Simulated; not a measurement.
# CNSnH5, HSE06: a self-consistent calculation at fixed positions

Program: an electronic-structure code (development build), plane waves with its own PAW datasets. The system is an isolated atom, molecule or cluster in a periodic box.

## Input

Lengths are in Å, energies in eV and positions fractional. Keys for the starting density, mixing and convergence are left out.

```yaml
crystal:
  lattice:
    - [11.90857, 0.0, 0.0]
    - [0.0, 10.475519, 0.0]
    - [0.0, 0.0, 13.233516]
  atoms:
    - { symbol: C, position: [0.566098372, 0.499552586, 0.359380027] }
    - { symbol: "N", position: [0.589210147, 0.444942699, 0.463903379] }
    - { symbol: Sn, position: [0.484447512, 0.456072283, 0.561597327] }
    - { symbol: H, position: [0.542173571, 0.594543756, 0.361187279] }
    - { symbol: H, position: [0.643335466, 0.486240132, 0.320955123] }
    - { symbol: H, position: [0.504760954, 0.448409173, 0.326767248] }
    - { symbol: H, position: [0.356664534, 0.503792976, 0.539794605] }
    - { symbol: H, position: [0.514804525, 0.405456244, 0.679044877] }
kpoints:
  mp_grid: { grid: [1, 1, 1], shift: [0, 0, 0] }
magnetization:
  spin_polarized: true
scf:
  occupations: { method: fermi_dirac }
hamiltonian:
  pseudopotentials: { kind: paw }
  xc: hse06
total_charge: 1
basis:
  ecutwfc: 420
```

## Result

- Free energy: -6732.7667 eV per cell, -841.5958 eV per atom (its zero depends on the PAW datasets)
- Energy extrapolated to zero smearing: -6732.7667 eV per cell
- Valence electrons: 27
- k-points at the start of the run: 1
- Spin: collinear
- Total spin moment of the cell: about 1.0 μB

Electrons near each atom are the smooth valence density's integral over a sphere (radii in Å: C 1.06, N 1.02, Sn 1.40, H 0.66). The spheres may overlap, only waves up to 11 Å⁻¹ are summed, and the values aren't ionic charges. The spin moments are the program's own, from other spheres that don't overlap.

| Atom | Electrons | Spin moment, μB |
|---|---|---|
| C 1 | 4.78 | 0.00 |
| N 2 | 4.94 | 0.48 |
| Sn 3 | 12.80 | 0.01 |
| H 4 | 0.95 | 0.00 |
| H 5 | 0.90 | 0.01 |
| H 6 | 0.98 | 0.02 |
| H 7 | 0.67 | 0.03 |
| H 8 | 0.64 | -0.01 |

Long-wave Fourier components of the smooth valence density, as its integral over the cell times exp(-iG·r), in electrons:

| h k l | d, Å | Re | Im |
|---|---|---|---|
| 0 0 1 | 13.233 | -21.9 | -0.47 |
| 1 0 0 | 11.909 | -24.3 | 3.28 |
| 0 1 0 | 10.476 | -24.8 | -5.52 |
| 1 0 1 | 8.852 | 22.9 | -2.30 |
| 1 0 -1 | 8.852 | 16.6 | -2.05 |
| 0 1 1 | 8.214 | 21.6 | 5.33 |
| 0 1 -1 | 8.214 | 18.7 | 4.21 |
| 1 1 0 | 7.865 | 22.9 | 2.10 |
| 1 -1 0 | 7.865 | 21.7 | -8.02 |
| 1 1 1 | 6.761 | -23.1 | -2.66 |
| 1 1 -1 | 6.761 | -14.3 | -2.21 |
| 1 -1 1 | 6.761 | -19.1 | 6.52 |
| 1 -1 -1 | 6.761 | -16.1 | 6.04 |
| 0 0 2 | 6.617 | 11.0 | -1.59 |

This state isn't known to be the ground state.
